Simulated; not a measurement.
# Ru3AuB2, a composed functional: a self-consistent calculation at fixed positions

Program: an electronic-structure code (development build), plane waves with its own PAW datasets. The cell is a known structure type with other elements put in, then strained and with its atoms displaced. It was generated, and needn't be a real material.

## Input

Lengths are in Å, energies in eV and positions fractional. Keys for the starting density, mixing and convergence are left out.

```yaml
crystal:
  lattice:
    - [2.734174, 4.500468, -0.046118]
    - [-2.902958, 4.597916, -0.020422]
    - [-0.014249, -0.021303, 2.95762]
  atoms:
    - { symbol: Ru, position: [0.53765, 0.475985, 0.496963] }
    - { symbol: Ru, position: [0.468444, 0.066874, 0.580335] }
    - { symbol: Ru, position: [0.047313, 0.494327, 0.529829] }
    - { symbol: Au, position: [0.079697, 0.940183, 0.10633] }
    - { symbol: B, position: [0.308184, 0.343162, 0.960658] }
    - { symbol: B, position: [0.69561, 0.651971, 0.0275] }
kpoints:
  mp_grid: { grid: [3, 2, 4], shift: [0, 0, 0] }
magnetization:
  spin_polarized: false
scf:
  occupations: { method: gaussian, width: 0.1942 }
hamiltonian:
  pseudopotentials: { kind: paw }
  xc: { exchange: pbe, correlation: pbe, exx: { coeff: 0.293 } }
basis:
  ecutwfc: 420
```

## Result

The hybrid ran on the mesh above. Its free energy and density were then corrected to a 4×4×6 mesh, by adding the change that a PBE run showed between the two meshes.

- Free energy: -31097.6302 eV per cell, -5182.9384 eV per atom (its zero depends on the PAW datasets)
- Valence electrons: 73
- k-points at the start of the run: 14
- Spin: not polarised

Electrons near each atom are the smooth valence density's integral over a sphere (radii in Å: Ru 1.40, Au 1.40, B 1.15). The spheres may overlap, only waves up to 11 Å⁻¹ are summed, and the values aren't ionic charges.

| Atom | Electrons |
|---|---|
| Ru 1 | 15.63 |
| Ru 2 | 15.79 |
| Ru 3 | 16.00 |
| Au 4 | 17.80 |
| B 5 | 4.36 |
| B 6 | 2.92 |

Long-wave Fourier components of the smooth valence density, as its integral over the cell times exp(-iG·r), in electrons:

| h k l | d, Å | Re | Im |
|---|---|---|---|
| 0 1 0 | 4.868 | -1.96 | -2.13 |
| 1 0 0 | 4.714 | -0.73 | -10.8 |
| 1 1 0 | 4.547 | 0.73 | 3.13 |
| 0 0 1 | 2.957 | -15.4 | -0.83 |
| 1 -1 0 | 2.817 | 1.82 | -14.3 |
| 1 2 0 | 2.710 | 5.39 | 5.61 |
| 2 1 0 | 2.630 | 3.67 | 1.04 |
| 0 1 1 | 2.528 | 19.8 | 3.55 |
| 0 1 -1 | 2.527 | 11.2 | 10.7 |
| 1 0 -1 | 2.523 | 14.4 | 5.73 |
| 1 1 -1 | 2.496 | 15.3 | 7.63 |
| 1 0 1 | 2.487 | 11.8 | -9.35 |
| 1 1 1 | 2.462 | 10.3 | -15.0 |
| 0 2 0 | 2.434 | 26.4 | 3.44 |

This state isn't known to be the ground state.
